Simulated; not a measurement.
# Sm2B4, PBE: a self-consistent calculation at fixed positions

Program: an electronic-structure code (development build), plane waves with its own PAW datasets. The cell matches entry 1510834 of the Crystallography Open Database, at 1.046 times its volume per atom.

## Input

Lengths are in Å, energies in eV and positions fractional. Keys for the starting density, mixing and convergence are left out.

```yaml
crystal:
  lattice:
    - [3.35984592, 0.0, 4.07952288]
    - [-1.67992296, 2.90970777, 0.0]
    - [3.35984592, 0.0, -4.07952288]
  atoms:
    - { symbol: Sm, position: [0.0, 0.0, 0.0] }
    - { symbol: Sm, position: [0.5, 0.0, 0.5] }
    - { symbol: B, position: [0.41665, 0.6667, 0.91665] }
    - { symbol: B, position: [0.91665, 0.6667, 0.41665] }
    - { symbol: B, position: [0.0833, 0.3333, 0.5833] }
    - { symbol: B, position: [0.5833, 0.3333, 0.0833] }
kpoints:
  mp_grid: { grid: [4, 6, 4], shift: [0.5, 0.0, 0.5] }
magnetization:
  spin_polarized: true
scf:
  occupations: { method: fermi_dirac }
hamiltonian:
  pseudopotentials: { kind: paw }
  xc: pbe
basis:
  ecutwfc: 420
```

## Result

- Free energy: -17114.1924 eV per cell, -2852.3654 eV per atom (its zero depends on the PAW datasets)
- Energy extrapolated to zero smearing: -17113.9611 eV per cell
- Valence electrons: 44
- k-points at the start of the run: 32
- Spin: collinear
- Total spin moment of the cell: about 11.5 μB

Electrons near each atom are the smooth valence density's integral over a sphere (radii in Å: Sm 1.40, B 1.15). The spheres may overlap, only waves up to 11 Å⁻¹ are summed, and the values aren't ionic charges. The spin moments are the program's own, from other spheres that don't overlap.

| Atom | Electrons | Spin moment, μB |
|---|---|---|
| Sm 1 | 13.89 | 5.39 |
| Sm 2 | 13.89 | 5.39 |
| B 3 | 2.82 | -0.02 |
| B 4 | 2.82 | -0.02 |
| B 5 | 2.82 | -0.02 |
| B 6 | 2.82 | -0.02 |

Long-wave Fourier components of the smooth valence density, as its integral over the cell times exp(-iG·r), in electrons:

| h k l | d, Å | Re | Im |
|---|---|---|---|
| 1 0 -1 | 4.080 | 14.2 | 0.00 |
| 1 0 1 | 2.910 | 14.2 | 0.00 |
| 1 -1 1 | 2.910 | 14.2 | 0.00 |
| 0 1 0 | 2.910 | 14.2 | 0.00 |
| 0 0 2 | 2.369 | 15.0 | 0.00 |
| 0 1 -2 | 2.369 | 15.0 | 0.00 |
| 2 0 0 | 2.369 | 15.0 | 0.00 |
| 2 -1 0 | 2.369 | 15.0 | 0.00 |
| 1 1 -1 | 2.369 | 14.9 | 0.00 |
| 1 -1 -1 | 2.369 | 14.9 | 0.00 |
| 2 0 -2 | 2.040 | 12.4 | 0.00 |
| 2 -1 2 | 1.680 | 7.53 | 0.00 |
| 1 1 1 | 1.680 | 7.53 | 0.00 |
| 1 -2 1 | 1.680 | 7.53 | 0.00 |

This state isn't known to be the ground state. An open f shell has many self-consistent states, and a run often ends in a higher one.
